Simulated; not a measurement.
# Se4In4, PBE: a self-consistent calculation at fixed positions

Program: an electronic-structure code (development build), plane waves with its own PAW datasets. The cell matches entry 1540841 of the Crystallography Open Database, at 1.000 times its volume per atom.

## Input

Lengths are in Å, energies in eV and positions fractional. Keys for the starting density, mixing and convergence are left out.

```yaml
crystal:
  lattice:
    - [11.019529, 0.0, 0.0]
    - [0.0, 4.109824, 0.0]
    - [0.22519, 0.0, 4.604303]
  atoms:
    - { symbol: Se, position: [0.16, 0.5, 0.482] }
    - { symbol: Se, position: [0.84, 0.5, 0.518] }
    - { symbol: Se, position: [0.34, 0.0, 0.018] }
    - { symbol: Se, position: [0.66, 0.0, 0.982] }
    - { symbol: In, position: [0.384, 0.5, 0.621] }
    - { symbol: In, position: [0.616, 0.5, 0.379] }
    - { symbol: In, position: [0.116, 0.0, 0.879] }
    - { symbol: In, position: [0.884, 0.0, 0.121] }
kpoints:
  mp_grid: { grid: [2, 5, 4], shift: [0.5, 0.0, 0.5] }
magnetization:
  spin_polarized: false
scf:
  occupations: { method: fermi_dirac }
  lower_state_search: "off"
hamiltonian:
  pseudopotentials: { kind: paw }
  xc: pbe
basis:
  ecutwfc: 420
```

## Result

- Free energy: -44271.2278 eV per cell, -5533.9035 eV per atom (its zero depends on the PAW datasets)
- Energy extrapolated to zero smearing: -44271.2275 eV per cell
- Valence electrons: 116
- k-points at the start of the run: 12
- Spin: not polarised

Electrons near each atom are the smooth valence density's integral over a sphere (radii in Å: Se 1.40, In 1.40). The spheres may overlap, only waves up to 11 Å⁻¹ are summed, and the values aren't ionic charges.

| Atom | Electrons |
|---|---|
| Se 1 | 15.01 |
| Se 2 | 15.01 |
| Se 3 | 15.01 |
| Se 4 | 15.01 |
| In 5 | 11.44 |
| In 6 | 11.44 |
| In 7 | 11.44 |
| In 8 | 11.44 |

Long-wave Fourier components of the smooth valence density, as its integral over the cell times exp(-iG·r), in electrons:

| h k l | d, Å | Re | Im |
|---|---|---|---|
| 2 0 0 | 5.503 | -19.1 | 0.00 |
| 1 0 1 | 4.324 | 5.73 | 0.00 |
| 1 0 -1 | 4.176 | -19.5 | 0.00 |
| 1 1 0 | 3.850 | 0.24 | 0.00 |
| 1 -1 0 | 3.850 | 0.24 | 0.00 |
| 0 1 1 | 3.066 | 66.3 | 0.00 |
| 0 1 -1 | 3.066 | 66.3 | 0.00 |
| 3 0 1 | 2.940 | 46.3 | 0.00 |
| 3 0 -1 | 2.803 | 14.2 | 0.00 |
| 4 0 0 | 2.752 | -53.0 | 0.00 |
| 3 1 0 | 2.737 | 24.8 | 0.00 |
| 3 -1 0 | 2.737 | 24.8 | 0.00 |
| 2 1 1 | 2.716 | 8.03 | 0.00 |
| 2 -1 1 | 2.716 | 8.03 | 0.00 |

This state isn't known to be the ground state.
